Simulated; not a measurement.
# Ge2YPd2, a composed functional: a self-consistent calculation at fixed positions

Program: an electronic-structure code (development build), plane waves with its own PAW datasets. The cell is a known structure type with other elements put in, at an estimated volume. It was generated, and needn't be a real material.

## Input

Lengths are in Å, energies in eV and positions fractional. Keys for the starting density, mixing and convergence are left out.

```yaml
crystal:
  lattice:
    - [0.0, 4.256193, 0.0]
    - [4.256193, 0.0, 0.0]
    - [2.128097, 2.128097, -5.058876]
  atoms:
    - { symbol: Ge, position: [0.3765, 0.3765, 0.247] }
    - { symbol: Ge, position: [0.6235, 0.6235, 0.753] }
    - { symbol: "Y", position: [0.0, 0.0, 0.0] }
    - { symbol: Pd, position: [0.75, 0.25, 0.5] }
    - { symbol: Pd, position: [0.25, 0.75, 0.5] }
kpoints:
  mp_grid: { grid: [5, 5, 4], shift: [0.5, 0.5, 0.5] }
magnetization:
  spin_polarized: false
scf:
  occupations: { method: fermi_dirac }
  lower_state_search: "off"
hamiltonian:
  pseudopotentials: { kind: paw }
  xc: { exchange: { rpw86: 0.17, rpbe: 0.83 }, correlation: pbe }
basis:
  ecutwfc: 420
```

## Result

- Free energy: -26448.5388 eV per cell, -5289.7078 eV per atom (its zero depends on the PAW datasets)
- Energy extrapolated to zero smearing: -26448.4938 eV per cell
- Valence electrons: 75
- k-points at the start of the run: 30
- Spin: not polarised

Electrons near each atom are the smooth valence density's integral over a sphere (radii in Å: Ge 1.40, Y 1.40, Pd 1.40). The spheres may overlap, only waves up to 11 Å⁻¹ are summed, and the values aren't ionic charges.

| Atom | Electrons |
|---|---|
| Ge 1 | 13.31 |
| Ge 2 | 13.31 |
| Y 3 | 8.78 |
| Pd 4 | 17.53 |
| Pd 5 | 17.53 |

Long-wave Fourier components of the smooth valence density, as its integral over the cell times exp(-iG·r), in electrons:

| h k l | d, Å | Re | Im |
|---|---|---|---|
| 0 0 1 | 5.059 | -22.1 | 0.00 |
| 1 0 1 | 3.923 | -8.99 | 0.00 |
| 0 1 0 | 3.923 | -8.99 | 0.00 |
| 0 1 1 | 3.923 | -8.99 | 0.00 |
| 1 0 0 | 3.923 | -8.99 | 0.00 |
| 1 1 1 | 3.010 | 1.13 | 0.00 |
| 1 -1 0 | 3.010 | 1.14 | 0.00 |
| 0 1 2 | 2.643 | 16.7 | 0.00 |
| 0 1 -1 | 2.643 | 16.7 | 0.00 |
| 1 0 2 | 2.643 | 16.7 | 0.00 |
| 1 0 -1 | 2.643 | 16.7 | 0.00 |
| 1 1 0 | 2.587 | 25.0 | 0.00 |
| 1 -1 1 | 2.587 | 25.0 | 0.00 |
| 1 1 2 | 2.587 | 25.0 | 0.00 |

This state isn't known to be the ground state.
